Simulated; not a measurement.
# OCaLi2S4, PBEsol: a self-consistent calculation at fixed positions

Program: an electronic-structure code (development build), plane waves with its own PAW datasets. The cell is a known structure type with other elements put in, then strained and with its atoms displaced. It was generated, and needn't be a real material.

## Input

Lengths are in Å, energies in eV and positions fractional. Keys for the starting density, mixing and convergence are left out.

```yaml
crystal:
  lattice:
    - [-3.101346, 3.052142, 3.838162]
    - [2.927049, -3.234989, 3.845352]
    - [3.271496, 3.405139, -3.991936]
  atoms:
    - { symbol: O, position: [0.974888, 0.003933, 0.944248] }
    - { symbol: Ca, position: [0.501585, 0.472559, 0.036075] }
    - { symbol: Li, position: [0.245674, 0.787432, 0.486978] }
    - { symbol: Li, position: [0.753189, 0.228863, 0.461342] }
    - { symbol: S, position: [0.047605, 0.025707, 0.401699] }
    - { symbol: S, position: [0.951356, 0.41322, 0.01111] }
    - { symbol: S, position: [0.592863, 0.587852, 0.528483] }
    - { symbol: S, position: [0.385723, 0.987213, 0.024307] }
kpoints:
  mp_grid: { grid: [4, 4, 4], shift: [0.0, 0.5, 0.0] }
magnetization:
  spin_polarized: false
scf:
  occupations: { method: fermi_dirac, width: 0.1089 }
  lower_state_search: "off"
hamiltonian:
  pseudopotentials: { kind: paw }
  xc: pbesol
basis:
  ecutwfc: 420
```

## Result

- Free energy: -6301.1661 eV per cell, -787.6458 eV per atom (its zero depends on the PAW datasets)
- Energy extrapolated to zero smearing: -6301.1105 eV per cell
- Valence electrons: 46
- k-points at the start of the run: 32
- Spin: not polarised

Electrons near each atom are the smooth valence density's integral over a sphere (radii in Å: O 0.95, Ca 1.40, Li 1.40, S 1.32). The spheres may overlap, only waves up to 11 Å⁻¹ are summed, and the values aren't ionic charges.

| Atom | Electrons |
|---|---|
| O 1 | 5.22 |
| Ca 2 | 8.48 |
| Li 3 | 3.36 |
| Li 4 | 3.23 |
| S 5 | 5.15 |
| S 6 | 5.08 |
| S 7 | 5.09 |
| S 8 | 5.08 |

Long-wave Fourier components of the smooth valence density, as its integral over the cell times exp(-iG·r), in electrons:

| h k l | d, Å | Re | Im |
|---|---|---|---|
| 0 1 -1 | 5.050 | -0.96 | -4.89 |
| 1 0 -1 | 4.924 | -0.12 | -2.52 |
| 1 0 0 | 4.827 | -0.80 | 0.48 |
| 0 1 0 | 4.715 | -0.10 | -1.78 |
| 0 0 1 | 4.585 | 8.20 | -3.32 |
| 1 -1 0 | 4.351 | 8.60 | -2.81 |
| 1 1 -1 | 3.836 | -1.34 | 2.80 |
| 1 -1 1 | 3.223 | 2.24 | -0.46 |
| 1 -1 -1 | 3.094 | 4.23 | -0.85 |
| 1 1 -2 | 3.041 | 10.7 | -9.35 |
| 2 0 -1 | 2.878 | 12.7 | 8.57 |
| 0 2 -1 | 2.877 | 12.2 | 7.23 |
| 1 1 0 | 2.851 | 13.0 | -5.38 |
| 0 1 -2 | 2.788 | -2.54 | -8.19 |

This state isn't known to be the ground state.
